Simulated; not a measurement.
# NiCl, r2SCANh: a self-consistent calculation at fixed positions

Program: an electronic-structure code (development build), plane waves with its own PAW datasets. The cell is a known structure type with other elements put in, at an estimated volume. It was generated, and needn't be a real material.

## Input

Lengths are in Å, energies in eV and positions fractional. Keys for the starting density, mixing and convergence are left out.

```yaml
crystal:
  lattice:
    - [3.310542, 0.0, 0.0]
    - [0.0, 3.310542, 0.0]
    - [0.0, 0.0, 3.310542]
  atoms:
    - { symbol: Ni, position: [0.5, 0.5, 0.5] }
    - { symbol: Cl, position: [0.0, 0.0, 0.0] }
kpoints:
  mp_grid: { grid: [4, 4, 4], shift: [0, 0, 0] }
magnetization:
  spin_polarized: false
scf:
  occupations: { method: fermi_dirac }
hamiltonian:
  pseudopotentials: { kind: paw }
  xc: r2scanh
basis:
  ecutwfc: 500
```

## Result

The hybrid ran on the mesh above. Its free energy and density were then corrected to a 5×5×5 mesh, by adding the change that an r2SCAN run showed between the two meshes.

- Free energy: -6926.3614 eV per cell, -3463.1807 eV per atom (its zero depends on the PAW datasets)
- Valence electrons: 25
- k-points at the start of the run: 10
- Spin: not polarised

Electrons near each atom are the smooth valence density's integral over a sphere (radii in Å: Ni 1.38, Cl 1.28). The spheres may overlap, only waves up to 11 Å⁻¹ are summed, and the values aren't ionic charges.

| Atom | Electrons |
|---|---|
| Ni 1 | 16.86 |
| Cl 2 | 6.15 |

Long-wave Fourier components of the smooth valence density, as its integral over the cell times exp(-iG·r), in electrons:

| h k l | d, Å | Re | Im |
|---|---|---|---|
| 0 0 1 | 3.311 | -10.2 | 0.00 |
| 0 1 0 | 3.311 | -10.2 | 0.00 |
| 1 0 0 | 3.311 | -10.2 | 0.00 |
| 0 1 1 | 2.341 | 14.1 | 0.00 |
| 0 1 -1 | 2.341 | 14.1 | 0.00 |
| 1 0 1 | 2.341 | 14.1 | 0.00 |
| 1 0 -1 | 2.341 | 14.1 | 0.00 |
| 1 1 0 | 2.341 | 14.1 | 0.00 |
| 1 -1 0 | 2.341 | 14.1 | 0.00 |
| 1 1 1 | 1.911 | -9.16 | 0.00 |
| 1 1 -1 | 1.911 | -9.16 | 0.00 |
| 1 -1 1 | 1.911 | -9.16 | 0.00 |
| 1 -1 -1 | 1.911 | -9.16 | 0.00 |
| 0 0 2 | 1.655 | 9.51 | 0.00 |

A later search on this cell and these settings reached a state 24 meV per atom lower, so the state above isn't the ground state.
